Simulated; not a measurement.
# Ir3Hf, PBE with spin-orbit coupling: a self-consistent calculation at fixed positions

Program: an electronic-structure code (development build), plane waves with its own PAW datasets. The cell is strained, with displaced atoms. It was generated, and needn't be a real material.

## Input

Lengths are in Å, energies in eV and positions fractional. Keys for the starting density, mixing and convergence are left out.

```yaml
crystal:
  lattice:
    - [3.893042, 0.067004, 0.017063]
    - [0.067004, 4.028048, -0.064178]
    - [0.017063, -0.064178, 4.006034]
  atoms:
    - { symbol: Ir, position: [0.990559, 0.506497, 0.522587], spin: 1, spin_axis: [0.00426, -0.01602, 0.99986] }
    - { symbol: Ir, position: [0.502898, 0.009154, 0.511955], spin: 1, spin_axis: [0.00426, -0.01602, 0.99986] }
    - { symbol: Ir, position: [0.505105, 0.513489, 0.024476], spin: 1, spin_axis: [0.00426, -0.01602, 0.99986] }
    - { symbol: Hf, position: [0.981628, 0.002342, 0.012491] }
kpoints:
  mp_grid: { grid: [5, 5, 5], shift: [0.0, 0.0, 0.0] }
magnetization:
  noncollinear: true
  spin_orbit: true
scf:
  occupations: { method: gaussian, width: 0.0453 }
hamiltonian:
  pseudopotentials: { kind: paw_fr }
  xc: pbe
basis:
  ecutwfc: 420
```

## Result

- Free energy: -51644.4267 eV per cell, -12911.1067 eV per atom (its zero depends on the PAW datasets)
- Energy extrapolated to zero smearing: -51644.4251 eV per cell
- Valence electrons: 77
- k-points at the start of the run: 125
- Spin: spinor wavefunctions, with every site's spin moment under 0.01 μB

Electrons near each atom are the smooth valence density's integral over a sphere (radii in Å: Ir 1.40, Hf 1.40). The spheres may overlap, only waves up to 11 Å⁻¹ are summed, and the values aren't ionic charges.

| Atom | Electrons |
|---|---|
| Ir 1 | 16.09 |
| Ir 2 | 16.10 |
| Ir 3 | 16.10 |
| Hf 4 | 24.29 |

Long-wave Fourier components of the smooth valence density, as its integral over the cell times exp(-iG·r), in electrons:

| h k l | d, Å | Re | Im |
|---|---|---|---|
| 0 1 0 | 4.025 | 7.98 | 0.55 |
| 0 0 1 | 4.004 | 7.89 | -0.81 |
| 1 0 0 | 3.891 | 7.75 | 3.68 |
| 0 1 -1 | 2.885 | 7.32 | 1.23 |
| 1 1 0 | 2.846 | 7.24 | 1.14 |
| 1 0 1 | 2.804 | 7.48 | 2.25 |
| 0 1 1 | 2.794 | 7.44 | 0.19 |
| 1 0 -1 | 2.778 | 7.24 | 0.76 |
| 1 -1 0 | 2.751 | 7.20 | 1.35 |
| 1 1 -1 | 2.337 | 35.8 | 3.97 |
| 1 1 1 | 2.303 | 35.1 | -3.55 |
| 1 -1 1 | 2.299 | 35.3 | -0.55 |
| 1 -1 -1 | 2.238 | 33.4 | 6.64 |
| 0 2 0 | 2.012 | 29.2 | -2.45 |

This state isn't known to be the ground state.
